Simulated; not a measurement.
# Br6C2H2, HSE06: a self-consistent calculation at fixed positions

Program: an electronic-structure code (development build), plane waves with its own PAW datasets. The cell matches entry 1504397 of the Crystallography Open Database, at 1.002 times its volume per atom.

## Input

Lengths are in Å, energies in eV and positions fractional. Keys for the starting density, mixing and convergence are left out.

```yaml
crystal:
  lattice:
    - [6.31605, 0.0, 0.0]
    - [-3.158025, 5.469864, 0.0]
    - [0.0, 0.0, 7.155702]
  atoms:
    - { symbol: Br, position: [0.69166, 0.63432, 0.0] }
    - { symbol: Br, position: [0.05734, 0.69166, 0.5] }
    - { symbol: Br, position: [0.36568, 0.05734, 0.0] }
    - { symbol: Br, position: [0.30834, 0.36568, 0.5] }
    - { symbol: Br, position: [0.94266, 0.30834, 0.0] }
    - { symbol: Br, position: [0.63432, 0.94266, 0.5] }
    - { symbol: C, position: [0.6667, 0.3333, 0.08] }
    - { symbol: C, position: [0.3334, 0.6667, 0.58] }
    - { symbol: H, position: [0.6667, 0.3333, 0.231] }
    - { symbol: H, position: [0.3334, 0.6667, 0.731] }
kpoints:
  mp_grid: { grid: [2, 2, 2], shift: [0, 0, 0] }
magnetization:
  spin_polarized: false
scf:
  occupations: { method: fermi_dirac, width: 0.0734 }
hamiltonian:
  pseudopotentials: { kind: paw }
  xc: hse06
basis:
  ecutwfc: 420
```

## Result

The hybrid ran on the mesh above. Its free energy and density were then corrected to a 4×4×3 mesh, by adding the change that a PBE run showed between the two meshes.

- Free energy: -17243.2314 eV per cell, -1724.3231 eV per atom (its zero depends on the PAW datasets)
- Valence electrons: 52
- k-points at the start of the run: 8
- Spin: not polarised

Electrons near each atom are the smooth valence density's integral over a sphere (radii in Å: Br 1.40, C 1.06, H 0.66). The spheres may overlap, only waves up to 11 Å⁻¹ are summed, and the values aren't ionic charges.

| Atom | Electrons |
|---|---|
| Br 1 | 6.21 |
| Br 2 | 6.21 |
| Br 3 | 6.21 |
| Br 4 | 6.21 |
| Br 5 | 6.21 |
| Br 6 | 6.21 |
| C 7 | 4.12 |
| C 8 | 4.12 |
| H 9 | 0.89 |
| H 10 | 0.89 |

Long-wave Fourier components of the smooth valence density, as its integral over the cell times exp(-iG·r), in electrons:

| h k l | d, Å | Re | Im |
|---|---|---|---|
| 0 1 0 | 5.470 | -5.02 | 0.00 |
| 1 0 0 | 5.470 | -5.02 | 0.00 |
| 1 -1 0 | 5.470 | -5.02 | 0.00 |
| 0 1 1 | 4.346 | -3.66 | -9.47 |
| 0 1 -1 | 4.346 | 3.66 | -9.47 |
| 1 0 1 | 4.346 | 3.66 | 9.48 |
| 1 0 -1 | 4.346 | -3.66 | 9.48 |
| 1 -1 1 | 4.346 | -3.66 | -9.48 |
| 1 -1 -1 | 4.346 | 3.66 | -9.48 |
| 0 0 2 | 3.578 | 23.1 | -5.02 |
| 1 1 0 | 3.158 | -2.50 | 0.00 |
| 1 -2 0 | 3.158 | -2.50 | 0.00 |
| 2 -1 0 | 3.158 | -2.50 | 0.00 |
| 0 1 2 | 2.994 | -1.08 | 1.93 |

This state isn't known to be the ground state.
